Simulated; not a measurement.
# Pb2Pd2O4, a composed functional: a self-consistent calculation at fixed positions

Program: an electronic-structure code (development build), plane waves with its own PAW datasets. The cell matches entry 2002191 of the Crystallography Open Database, at 1.031 times its volume per atom.

## Input

Lengths are in Å, energies in eV and positions fractional. Keys for the starting density, mixing and convergence are left out.

```yaml
crystal:
  lattice:
    - [0.0, 0.0, 4.70727]
    - [4.77798, -2.759208, 2.353635]
    - [4.77798, 2.759208, -2.353635]
  atoms:
    - { symbol: Pb, position: [0.0247, 0.75, 0.25] }
    - { symbol: Pb, position: [0.9753, 0.25, 0.75] }
    - { symbol: Pd, position: [0.5, 0.0, 0.5] }
    - { symbol: Pd, position: [0.5, 0.5, 0.0] }
    - { symbol: O, position: [0.0, 0.354, 0.354] }
    - { symbol: O, position: [0.5, 0.146, 0.146] }
    - { symbol: O, position: [0.0, 0.646, 0.646] }
    - { symbol: O, position: [0.5, 0.854, 0.854] }
kpoints:
  mp_grid: { grid: [5, 4, 4], shift: [0.0, 0.0, 0.0] }
magnetization:
  spin_polarized: false
scf:
  occupations: { method: fermi_dirac }
  lower_state_search: "off"
hamiltonian:
  pseudopotentials: { kind: paw }
  xc: { exchange: { pbe: 0.19, rpbe: 0.81 }, correlation: pbe }
basis:
  ecutwfc: 420
```

## Result

- Free energy: -40067.5139 eV per cell, -5008.4392 eV per atom (its zero depends on the PAW datasets)
- Energy extrapolated to zero smearing: -40067.5047 eV per cell
- Valence electrons: 88
- k-points at the start of the run: 27
- Spin: not polarised

Electrons near each atom are the smooth valence density's integral over a sphere (radii in Å: Pb 1.40, Pd 1.40, O 0.95). The spheres may overlap, only waves up to 11 Å⁻¹ are summed, and the values aren't ionic charges.

| Atom | Electrons |
|---|---|
| Pb 1 | 11.96 |
| Pb 2 | 11.96 |
| Pd 3 | 17.42 |
| Pd 4 | 17.42 |
| O 5 | 5.63 |
| O 6 | 5.63 |
| O 7 | 5.63 |
| O 8 | 5.63 |

Long-wave Fourier components of the smooth valence density, as the integral over the cell of the density times exp(-iG·r), in electrons:

| h k l | d, Å | Re | Im |
|---|---|---|---|
| 0 1 1 | 4.778 | -14.4 | 0.00 |
| 1 0 -1 | 4.223 | -9.45 | 0.00 |
| 1 1 0 | 4.223 | -9.45 | 0.00 |
| 1 0 0 | 3.581 | -8.81 | 0.00 |
| 1 1 -1 | 3.581 | 8.81 | 0.00 |
| 1 0 -2 | 2.866 | -36.4 | 0.00 |
| 1 1 1 | 2.866 | 36.4 | 0.00 |
| 1 2 0 | 2.866 | -36.4 | 0.00 |
| 1 -1 -1 | 2.866 | 36.4 | 0.00 |
| 0 1 -1 | 2.759 | -18.6 | 0.00 |
| 1 2 1 | 2.638 | 16.9 | 0.00 |
| 1 -1 -2 | 2.638 | 16.9 | 0.00 |
| 0 0 2 | 2.389 | 3.56 | 0.00 |
| 0 2 0 | 2.389 | 3.56 | 0.00 |

This state isn't known to be the ground state.
